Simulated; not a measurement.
# Ta2O5, r2SCAN with spin-orbit coupling: a self-consistent calculation at fixed positions

Program: an electronic-structure code (development build), plane waves with its own PAW datasets. The cell is strained, with displaced atoms. It was generated, and needn't be a real material.

## Input

Lengths are in Å, energies in eV and positions fractional. Keys for the starting density, mixing and convergence are left out.

```yaml
crystal:
  lattice:
    - [2.50859427, 2.27830783, -0.04676461]
    - [2.58068482, -2.35846947, -0.04301846]
    - [1.87620892, -0.02361444, -5.53934428]
  atoms:
    - { symbol: Ta, position: [0.2119104, 0.24364545, 0.73362163] }
    - { symbol: Ta, position: [0.77954803, 0.78716982, 0.27108631] }
    - { symbol: O, position: [0.36157791, 0.02890561, 0.07522209] }
    - { symbol: O, position: [0.95434693, 0.67559605, 0.92651342] }
    - { symbol: O, position: [0.79331153, 0.41229808, 0.67889516] }
    - { symbol: O, position: [0.59047722, 0.21888279, 0.31501816] }
    - { symbol: O, position: [0.19548462, 0.79719237, 0.49948426] }
kpoints:
  mp_grid: { grid: [6, 5, 3], shift: [0.0, 0.0, 0.5] }
magnetization:
  noncollinear: true
  spin_orbit: true
scf:
  occupations: { method: fermi_dirac }
hamiltonian:
  pseudopotentials: { kind: paw_fr }
  xc: r2scan
basis:
  ecutwfc: 500
```

## Result

- Free energy: -22681.6792 eV per cell, -3240.2399 eV per atom (its zero depends on the PAW datasets)
- Energy extrapolated to zero smearing: -22681.6786 eV per cell
- Valence electrons: 56
- k-points at the start of the run: 46
- Spin: spinor wavefunctions, with every site's spin moment under 0.01 μB

Electrons near each atom are the smooth valence density's integral over a sphere (radii in Å: Ta 1.40, O 0.95). The spheres may overlap, only waves up to 11 Å⁻¹ are summed, and the values aren't ionic charges.

| Atom | Electrons |
|---|---|
| Ta 1 | 12.73 |
| Ta 2 | 12.46 |
| O 3 | 5.85 |
| O 4 | 5.83 |
| O 5 | 6.30 |
| O 6 | 6.13 |
| O 7 | 5.93 |

Long-wave Fourier components of the smooth valence density, as its integral over the cell times exp(-iG·r), in electrons:

| h k l | d, Å | Re | Im |
|---|---|---|---|
| 0 0 1 | 5.505 | -2.47 | -0.14 |
| 0 1 0 | 3.382 | 2.82 | 0.65 |
| 1 0 0 | 3.282 | 3.35 | 0.39 |
| 0 1 1 | 3.244 | 11.3 | -7.63 |
| 1 0 1 | 3.161 | 9.65 | 7.71 |
| 0 0 2 | 2.753 | -7.55 | 0.11 |
| 0 1 -1 | 2.619 | -5.32 | 8.78 |
| 1 0 -1 | 2.568 | -6.57 | -8.03 |
| 1 1 1 | 2.530 | -1.27 | -0.24 |
| 0 1 2 | 2.436 | -2.01 | 8.62 |
| 1 0 2 | 2.402 | -2.58 | -6.83 |
| 1 1 0 | 2.395 | -8.22 | 1.04 |
| 1 -1 0 | 2.317 | -1.67 | -13.0 |
| 1 1 2 | 2.214 | -2.85 | 0.07 |

This state isn't known to be the ground state.
